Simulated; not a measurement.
# OsTi, r2SCAN: a self-consistent calculation at fixed positions

Program: an electronic-structure code (development build), plane waves with its own PAW datasets. The cell matches entry 1537945 of the Crystallography Open Database, at 1.034 times its volume per atom.

## Input

Lengths are in Å, energies in eV and positions fractional. Keys for the starting density, mixing and convergence are left out.

```yaml
crystal:
  lattice:
    - [3.11441628, 0.0, 0.0]
    - [0.0, 3.11441628, 0.0]
    - [0.0, 0.0, 3.11441628]
  atoms:
    - { symbol: Os, position: [0.0, 0.0, 0.0] }
    - { symbol: Ti, position: [0.5, 0.5, 0.5] }
kpoints:
  mp_grid: { grid: [6, 6, 6], shift: [0.0, 0.0, 0.0] }
magnetization:
  spin_polarized: false
scf:
  occupations: { method: cold, width: 0.0153 }
  lower_state_search: "off"
hamiltonian:
  pseudopotentials: { kind: paw }
  xc: r2scan
basis:
  ecutwfc: 500
```

## Result

- Free energy: -13903.5956 eV per cell, -6951.7978 eV per atom (its zero depends on the PAW datasets)
- Energy extrapolated to zero smearing: -13903.5956 eV per cell
- Valence electrons: 28
- k-points at the start of the run: 20
- Spin: not polarised

Electrons near each atom are the smooth valence density's integral over a sphere (radii in Å: Os 1.40, Ti 1.40). The spheres may overlap, only waves up to 11 Å⁻¹ are summed, and the values aren't ionic charges.

| Atom | Electrons |
|---|---|
| Os 1 | 14.95 |
| Ti 2 | 11.20 |

Long-wave Fourier components of the smooth valence density, as its integral over the cell times exp(-iG·r), in electrons:

| h k l | d, Å | Re | Im |
|---|---|---|---|
| 0 0 1 | 3.114 | 1.96 | 0.00 |
| 0 1 0 | 3.114 | 1.96 | 0.00 |
| 1 0 0 | 3.114 | 1.96 | 0.00 |
| 0 1 1 | 2.202 | 11.3 | 0.00 |
| 0 1 -1 | 2.202 | 11.3 | 0.00 |
| 1 0 1 | 2.202 | 11.3 | 0.00 |
| 1 0 -1 | 2.202 | 11.3 | 0.00 |
| 1 1 0 | 2.202 | 11.3 | 0.00 |
| 1 -1 0 | 2.202 | 11.3 | 0.00 |
| 1 1 1 | 1.798 | -0.04 | 0.00 |
| 1 1 -1 | 1.798 | -0.04 | 0.00 |
| 1 -1 1 | 1.798 | -0.04 | 0.00 |
| 1 -1 -1 | 1.798 | -0.04 | 0.00 |
| 0 0 2 | 1.557 | 5.99 | 0.00 |

This state isn't known to be the ground state.
